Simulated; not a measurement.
# Fe2As2Se2, PBE +U: a self-consistent calculation at fixed positions

Program: an electronic-structure code (development build), plane waves with its own PAW datasets. The cell is a known structure type with other elements put in, at an estimated volume. It was generated, and needn't be a real material.

## Input

Lengths are in Å, energies in eV and positions fractional. Keys for the starting density, mixing and convergence are left out.

```yaml
crystal:
  lattice:
    - [0.0, 5.01085784, 0.0]
    - [3.41083197, 0.0, 0.0]
    - [1.70541599, 2.50542892, -6.10665812]
  symmetry: { detect: false, time_reversal: true }
  atoms:
    - { symbol: Fe, position: [0.11847, 0.61847, 0.76306], spin: 4.0 }
    - { symbol: Fe, position: [0.88153, 0.38153, 0.23694], spin: 4.0 }
    - { symbol: As, position: [0.25672, 0.0, 0.0] }
    - { symbol: As, position: [0.74328, 0.0, 0.0] }
    - { symbol: Se, position: [0.29073, 0.29073, 0.41854] }
    - { symbol: Se, position: [0.70927, 0.70927, 0.58146] }
kpoints:
  mp_grid: { grid: [4, 6, 3], shift: [0.0, 0.5, 0.0] }
magnetization:
  spin_polarized: true
scf:
  occupations: { method: fermi_dirac, width: 0.13 }
  lower_state_search: standard
hamiltonian:
  pseudopotentials: { kind: paw }
  xc: pbe
  hubbard:
    projectors: all-electron-ortho-atomic
    sites:
      - { species: Fe, l: d, u_eff: 3.85 }
      - { species: Se, l: p, u_eff: 0.0 }
    v: [{ species: [Fe, Se], l: [d, p], v: 0.96, r_cut: 3.25 }]
basis:
  ecutwfc: 420
```

## Result

- Free energy: -29606.8414 eV per cell, -4934.4736 eV per atom (its zero depends on the PAW datasets)
- Energy extrapolated to zero smearing: -29606.7632 eV per cell
- Valence electrons: 94
- k-points at the start of the run: 36
- Spin: collinear
- Total spin moment of the cell: about 0.0 μB

Electrons near each atom are the smooth valence density's integral over a sphere (radii in Å: Fe 1.40, As 1.40, Se 1.40). The spheres may overlap, only waves up to 11 Å⁻¹ are summed, and the values aren't ionic charges. The spin moments are the program's own, from other spheres that don't overlap.

| Atom | Electrons | Spin moment, μB |
|---|---|---|
| Fe 1 | 15.44 | 3.10 |
| Fe 2 | 15.44 | -3.10 |
| As 3 | 14.21 | 0.00 |
| As 4 | 14.21 | 0.00 |
| Se 5 | 14.89 | -0.05 |
| Se 6 | 14.89 | 0.05 |

Long-wave Fourier components of the smooth valence density, as its integral over the cell times exp(-iG·r), in electrons:

| h k l | d, Å | Re | Im |
|---|---|---|---|
| 0 0 1 | 6.107 | 4.05 | 0.00 |
| 1 0 0 | 4.636 | 12.3 | 0.00 |
| 1 0 1 | 4.636 | 12.3 | 0.00 |
| 0 1 1 | 3.285 | -2.18 | 0.00 |
| 0 1 0 | 3.285 | -2.18 | 0.00 |
| 1 0 -1 | 3.160 | 0.39 | 0.00 |
| 1 0 2 | 3.160 | 0.39 | 0.00 |
| 0 0 2 | 3.053 | 8.93 | 0.00 |
| 1 1 1 | 2.820 | -1.85 | 0.00 |
| 1 -1 0 | 2.820 | -1.85 | 0.00 |
| 0 1 2 | 2.615 | 44.6 | 0.00 |
| 0 1 -1 | 2.615 | 44.6 | 0.00 |
| 1 1 2 | 2.560 | -19.3 | 0.00 |
| 1 -1 -1 | 2.560 | -19.3 | 0.00 |

This state isn't known to be the ground state.
